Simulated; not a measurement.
# F6AgSb, PBE: a self-consistent calculation at fixed positions

Program: an electronic-structure code (development build), plane waves with its own PAW datasets. The cell is a known structure type with other elements put in, at an estimated volume. It was generated, and needn't be a real material.

## Input

Lengths are in Å, energies in eV and positions fractional. Keys for the starting density, mixing and convergence are left out.

```yaml
crystal:
  lattice:
    - [5.240316, 0.0, 0.0]
    - [-2.546699, 4.63625, 0.0]
    - [0.06929, -2.764911, 4.951173]
  atoms:
    - { symbol: F, position: [0.2508, 0.8537, 0.7367] }
    - { symbol: F, position: [0.7492, 0.1463, 0.2633] }
    - { symbol: F, position: [0.5758, 0.4399, 0.7232] }
    - { symbol: F, position: [0.4242, 0.5601, 0.2768] }
    - { symbol: F, position: [0.8644, 0.1243, 0.7376] }
    - { symbol: F, position: [0.1356, 0.8757, 0.2624] }
    - { symbol: Ag, position: [0.0, 0.0, 0.0] }
    - { symbol: Sb, position: [0.5, 0.0, 0.5] }
kpoints:
  mp_grid: { grid: [4, 5, 4], shift: [0.0, 0.0, 0.0] }
magnetization:
  spin_polarized: false
scf:
  occupations: { method: fermi_dirac, width: 0.0455 }
  lower_state_search: "off"
hamiltonian:
  pseudopotentials: { kind: paw }
  xc: pbe
basis:
  ecutwfc: 420
```

## Result

- Free energy: -18923.6292 eV per cell, -2365.4536 eV per atom (its zero depends on the PAW datasets)
- Energy extrapolated to zero smearing: -18923.6272 eV per cell
- Valence electrons: 76
- k-points at the start of the run: 42
- Spin: not polarised

Electrons near each atom are the smooth valence density's integral over a sphere (radii in Å: F 0.96, Ag 1.40, Sb 1.40). The spheres may overlap, only waves up to 11 Å⁻¹ are summed, and the values aren't ionic charges.

| Atom | Electrons |
|---|---|
| F 1 | 6.72 |
| F 2 | 6.72 |
| F 3 | 6.71 |
| F 4 | 6.71 |
| F 5 | 6.72 |
| F 6 | 6.72 |
| Ag 7 | 18.10 |
| Sb 8 | 13.67 |

Long-wave Fourier components of the smooth valence density, as the integral over the cell of the density times exp(-iG·r), in electrons:

| h k l | d, Å | Re | Im |
|---|---|---|---|
| 0 0 1 | 4.951 | 0.25 | 0.00 |
| 1 0 0 | 4.449 | 1.50 | 0.00 |
| 1 -1 0 | 4.349 | 1.93 | 0.00 |
| 0 1 -1 | 4.337 | 1.67 | 0.00 |
| 0 1 0 | 4.048 | 30.0 | 0.00 |
| 1 -1 1 | 3.847 | 28.4 | 0.00 |
| 1 0 -1 | 3.814 | 28.2 | 0.00 |
| 1 0 1 | 2.963 | 19.9 | 0.00 |
| 1 -1 -1 | 2.890 | 16.6 | 0.00 |
| 0 1 -2 | 2.807 | 16.9 | 0.00 |
| 1 1 -1 | 2.675 | 9.91 | 0.00 |
| 1 -2 1 | 2.641 | 2.52 | 0.00 |
| 2 -1 0 | 2.619 | 2.88 | 0.00 |
| 0 1 1 | 2.578 | 6.81 | 0.00 |

This state isn't known to be the ground state.
